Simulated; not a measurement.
# O2H2Na2, Hartree-Fock: a self-consistent calculation at fixed positions

Program: an electronic-structure code (development build), plane waves with its own PAW datasets. The cell is strained, with displaced atoms. It was generated, and needn't be a real material.

## Input

Lengths are in Å, energies in eV and positions fractional. Keys for the starting density, mixing and convergence are left out.

```yaml
crystal:
  lattice:
    - [3.286262, 0.018676, 0.089598]
    - [0.019234, 3.478914, -0.03863]
    - [1.406225, -0.056985, 5.891084]
  atoms:
    - { symbol: O, position: [0.156276, 0.250789, 0.238171] }
    - { symbol: O, position: [0.850413, 0.753529, 0.761818] }
    - { symbol: H, position: [0.072395, 0.244437, 0.386817] }
    - { symbol: H, position: [0.929038, 0.752418, 0.607135] }
    - { symbol: Na, position: [0.316699, 0.257913, 0.818914] }
    - { symbol: Na, position: [0.674741, 0.748993, 0.181597] }
kpoints:
  mp_grid: { grid: [4, 3, 2], shift: [0, 0, 0] }
magnetization:
  spin_polarized: false
scf:
  occupations: { method: fermi_dirac, width: 0.0243 }
hamiltonian:
  pseudopotentials: { kind: paw }
  xc: hf
basis:
  ecutwfc: 420
```

## Result

The hybrid ran on the mesh above. Its free energy and density were then corrected to a 6×5×3 mesh, by adding the change that a PBE run showed between the two meshes.

- Free energy: -4106.8668 eV per cell, -684.4778 eV per atom (its zero depends on the PAW datasets)
- Valence electrons: 32
- k-points at the start of the run: 14
- Spin: not polarised

Electrons near each atom are the smooth valence density's integral over a sphere (radii in Å: O 0.95, H 0.66, Na 1.40). The spheres may overlap, only waves up to 11 Å⁻¹ are summed, and the values aren't ionic charges.

| Atom | Electrons |
|---|---|
| O 1 | 6.01 |
| O 2 | 5.97 |
| H 3 | 1.37 |
| H 4 | 1.26 |
| Na 5 | 8.33 |
| Na 6 | 8.33 |

Long-wave Fourier components of the smooth valence density, as its integral over the cell times exp(-iG·r), in electrons:

| h k l | d, Å | Re | Im |
|---|---|---|---|
| 0 0 1 | 5.849 | 6.47 | -0.03 |
| 0 1 0 | 3.478 | -0.28 | 0.00 |
| 1 0 0 | 3.175 | 0.63 | -0.29 |
| 1 0 1 | 3.154 | 0.19 | 0.36 |
| 0 1 -1 | 3.019 | -2.25 | 0.11 |
| 0 1 1 | 2.960 | 1.98 | -0.17 |
| 0 0 2 | 2.925 | -17.9 | 0.03 |
| 1 0 -1 | 2.530 | -5.76 | -0.48 |
| 1 0 2 | 2.497 | 6.91 | 0.42 |
| 1 1 0 | 2.364 | -17.1 | 0.14 |
| 1 1 1 | 2.341 | -14.3 | 0.13 |
| 1 -1 1 | 2.332 | 13.7 | 0.37 |
| 1 -1 0 | 2.326 | 17.3 | 0.48 |
| 0 1 -2 | 2.264 | -8.48 | 0.18 |

This state isn't known to be the ground state.
